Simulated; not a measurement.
# F6MgPd, PBE with spin-orbit coupling: a self-consistent calculation at fixed positions

Program: an electronic-structure code (development build), plane waves with its own PAW datasets. The cell matches entry 1537398 of the Crystallography Open Database, at 0.977 times its volume per atom.

## Input

Lengths are in Å, energies in eV and positions fractional. Keys for the starting density, mixing and convergence are left out.

```yaml
crystal:
  lattice:
    - [2.47044, 4.27892, 0.0]
    - [-2.47044, 4.27892, 0.0]
    - [0.0, -2.852614, 4.458032]
  atoms:
    - { symbol: F, position: [0.244, 0.624, 0.775] }
    - { symbol: F, position: [0.907, 0.244, 0.775] }
    - { symbol: F, position: [0.624, 0.907, 0.775] }
    - { symbol: F, position: [0.756, 0.376, 0.225] }
    - { symbol: F, position: [0.093, 0.756, 0.225] }
    - { symbol: F, position: [0.376, 0.093, 0.225] }
    - { symbol: Mg, position: [0.5, 0.5, 0.5] }
    - { symbol: Pd, position: [0.0, 0.0, 0.0], spin: 1, spin_axis: [0.0, -0.53898, 0.84232] }
kpoints:
  mp_grid: { grid: [5, 5, 4], shift: [0.5, 0.5, 0.0] }
magnetization:
  noncollinear: true
  spin_orbit: true
scf:
  occupations: { method: gaussian, width: 0.1146 }
hamiltonian:
  pseudopotentials: { kind: paw_fr }
  xc: pbe
basis:
  ecutwfc: 420
```

## Result

- Free energy: -13748.4783 eV per cell, -1718.5598 eV per atom (its zero depends on the PAW datasets)
- Energy extrapolated to zero smearing: -13748.4783 eV per cell
- Valence electrons: 70
- k-points at the start of the run: 51
- Spin: spinor wavefunctions, with every site's spin moment under 0.01 μB

Electrons near each atom are the smooth valence density's integral over a sphere (radii in Å: F 0.96, Mg 1.40, Pd 1.40). The spheres may overlap, only waves up to 11 Å⁻¹ are summed, and the values aren't ionic charges.

| Atom | Electrons |
|---|---|
| F 1 | 6.77 |
| F 2 | 6.77 |
| F 3 | 6.77 |
| F 4 | 6.77 |
| F 5 | 6.77 |
| F 6 | 6.77 |
| Mg 7 | 9.41 |
| Pd 8 | 19.04 |

Long-wave Fourier components of the smooth valence density, as its integral over the cell times exp(-iG·r), in electrons:

| h k l | d, Å | Re | Im |
|---|---|---|---|
| 0 0 1 | 4.458 | 12.0 | 0.00 |
| 0 1 0 | 4.075 | 7.69 | 0.00 |
| 1 0 0 | 4.075 | 7.69 | 0.00 |
| 1 1 -1 | 4.075 | 7.69 | 0.00 |
| 0 1 -1 | 3.604 | 23.5 | 0.00 |
| 1 0 -1 | 3.604 | 23.5 | 0.00 |
| 1 1 0 | 3.604 | 23.5 | 0.00 |
| 0 1 1 | 2.635 | 14.5 | 0.00 |
| 1 0 1 | 2.635 | 14.5 | 0.00 |
| 1 1 -2 | 2.635 | 14.5 | 0.00 |
| 1 -1 0 | 2.470 | 2.03 | 0.00 |
| 1 2 -1 | 2.470 | 2.03 | 0.00 |
| 2 1 -1 | 2.470 | 2.03 | 0.00 |
| 0 1 -2 | 2.268 | 1.78 | 0.00 |

This state isn't known to be the ground state.
